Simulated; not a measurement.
# Co2Hf4, PBE: a self-consistent calculation at fixed positions

Program: an electronic-structure code (development build), plane waves with its own PAW datasets. The cell is a known structure type with other elements put in, at an estimated volume. It was generated, and needn't be a real material.

## Input

Lengths are in Å, energies in eV and positions fractional. Keys for the starting density, mixing and convergence are left out.

```yaml
crystal:
  lattice:
    - [-3.17903501, 3.17903501, 2.60675932]
    - [3.17903501, -3.17903501, 2.60675932]
    - [3.17903501, 3.17903501, -2.60675932]
  atoms:
    - { symbol: Co, position: [0.25, 0.25, 0.0] }
    - { symbol: Co, position: [0.75, 0.75, 0.0] }
    - { symbol: Hf, position: [0.663, 0.163, 0.826] }
    - { symbol: Hf, position: [0.163, 0.337, 0.5] }
    - { symbol: Hf, position: [0.337, 0.837, 0.174] }
    - { symbol: Hf, position: [0.837, 0.663, 0.5] }
kpoints:
  mp_grid: { grid: [5, 5, 4], shift: [0.5, 0.5, 0.0] }
magnetization:
  spin_polarized: false
scf:
  occupations: { method: fermi_dirac, width: 0.0849 }
hamiltonian:
  pseudopotentials: { kind: paw }
  xc: pbe
basis:
  ecutwfc: 420
```

## Result

- Free energy: -73139.4016 eV per cell, -12189.9003 eV per atom (its zero depends on the PAW datasets)
- Energy extrapolated to zero smearing: -73139.2902 eV per cell
- Valence electrons: 138
- k-points at the start of the run: 33
- Spin: not polarised

Electrons near each atom are the smooth valence density's integral over a sphere (radii in Å: Co 1.39, Hf 1.40). The spheres may overlap, only waves up to 11 Å⁻¹ are summed, and the values aren't ionic charges.

| Atom | Electrons |
|---|---|
| Co 1 | 17.02 |
| Co 2 | 17.02 |
| Hf 3 | 24.07 |
| Hf 4 | 24.07 |
| Hf 5 | 24.07 |
| Hf 6 | 24.07 |

Long-wave Fourier components of the smooth valence density, as the integral over the cell of the density times exp(-iG·r), in electrons:

| h k l | d, Å | Re | Im |
|---|---|---|---|
| 0 0 1 | 4.496 | 6.47 | 0.00 |
| 1 -1 0 | 4.496 | 6.47 | 0.00 |
| 1 -1 1 | 3.179 | -7.13 | 0.00 |
| 1 -1 -1 | 3.179 | -7.13 | 0.00 |
| 1 1 -1 | 2.607 | 39.4 | 0.00 |
| 0 1 1 | 2.496 | 45.9 | 0.00 |
| 0 1 -2 | 2.496 | -45.9 | 0.00 |
| 1 0 1 | 2.496 | -45.9 | 0.00 |
| 1 0 -2 | 2.496 | 45.9 | 0.00 |
| 1 -2 0 | 2.496 | -45.9 | 0.00 |
| 1 -2 1 | 2.496 | 45.9 | 0.00 |
| 2 -1 0 | 2.496 | 45.9 | 0.00 |
| 2 -1 -1 | 2.496 | -45.9 | 0.00 |
| 0 2 -1 | 2.255 | -35.8 | 0.00 |

This state isn't known to be the ground state. Spin polarisation was switched off, and a magnetic state may lie much lower.
